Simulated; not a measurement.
# Rb2Gd2Zn2Te6, PBE: a self-consistent calculation at fixed positions

Program: an electronic-structure code (development build), plane waves with its own PAW datasets. The cell is a known structure type with other elements put in, then strained and with its atoms displaced. It was generated, and needn't be a real material.

## Input

Lengths are in Å, energies in eV and positions fractional. Keys for the starting density, mixing and convergence are left out.

```yaml
crystal:
  lattice:
    - [4.258603, 0.021366, 0.048299]
    - [2.088867, -8.384715, 0.081632]
    - [-0.12795, 0.080466, -11.447784]
  atoms:
    - { symbol: Rb, position: [0.705189, 0.529298, 0.737199] }
    - { symbol: Rb, position: [0.244044, 0.487331, 0.247727] }
    - { symbol: Gd, position: [0.014296, 0.007196, 0.000599] }
    - { symbol: Gd, position: [0.023372, 0.002267, 0.493718] }
    - { symbol: Zn, position: [0.468767, 0.064168, 0.742355] }
    - { symbol: Zn, position: [0.551977, 0.905067, 0.240429] }
    - { symbol: Te, position: [0.3969, 0.237941, 0.947353] }
    - { symbol: Te, position: [0.65486, 0.741391, 0.439064] }
    - { symbol: Te, position: [0.626108, 0.757913, 0.05603] }
    - { symbol: Te, position: [0.387918, 0.247959, 0.554445] }
    - { symbol: Te, position: [0.050728, 0.881356, 0.748894] }
    - { symbol: Te, position: [0.905505, 0.116884, 0.249789] }
kpoints:
  mp_grid: { grid: [4, 2, 2], shift: [0.5, 0.5, 0.0] }
magnetization:
  spin_polarized: false
scf:
  occupations: { method: fermi_dirac }
  lower_state_search: "off"
hamiltonian:
  pseudopotentials: { kind: paw }
  xc: pbe
basis:
  ecutwfc: 420
```

## Result

- Free energy: -73715.0340 eV per cell, -6142.9195 eV per atom (its zero depends on the PAW datasets)
- Energy extrapolated to zero smearing: -73714.1681 eV per cell
- Valence electrons: 174
- k-points at the start of the run: 8
- Spin: not polarised

Electrons near each atom are the smooth valence density's integral over a sphere (radii in Å: Rb 1.40, Gd 1.40, Zn 1.40, Te 1.40). The spheres may overlap, only waves up to 11 Å⁻¹ are summed, and the values aren't ionic charges.

| Atom | Electrons |
|---|---|
| Rb 1 | 7.45 |
| Rb 2 | 7.45 |
| Gd 3 | 15.91 |
| Gd 4 | 15.86 |
| Zn 5 | 11.26 |
| Zn 6 | 11.34 |
| Te 7 | 14.20 |
| Te 8 | 14.19 |
| Te 9 | 14.26 |
| Te 10 | 14.20 |
| Te 11 | 14.26 |
| Te 12 | 14.24 |

Long-wave Fourier components of the smooth valence density, as its integral over the cell times exp(-iG·r), in electrons:

| h k l | d, Å | Re | Im |
|---|---|---|---|
| 0 0 1 | 11.445 | -0.26 | -1.67 |
| 0 1 0 | 8.395 | 60.2 | 1.87 |
| 0 1 -1 | 6.815 | -6.30 | -0.79 |
| 0 1 1 | 6.724 | 11.7 | 0.84 |
| 0 0 2 | 5.722 | 9.57 | -2.37 |
| 0 1 -2 | 4.760 | 5.00 | -4.00 |
| 0 1 2 | 4.698 | 4.42 | -4.56 |
| 0 2 0 | 4.197 | 2.21 | -2.93 |
| 1 0 0 | 4.137 | -6.53 | 4.24 |
| 1 1 0 | 4.117 | -4.46 | 1.50 |
| 0 2 -1 | 3.959 | 3.42 | -1.59 |
| 0 2 1 | 3.923 | -4.38 | 3.63 |
| 1 0 -1 | 3.914 | -17.2 | 1.76 |
| 1 1 -1 | 3.906 | 11.2 | -1.10 |

This state isn't known to be the ground state.
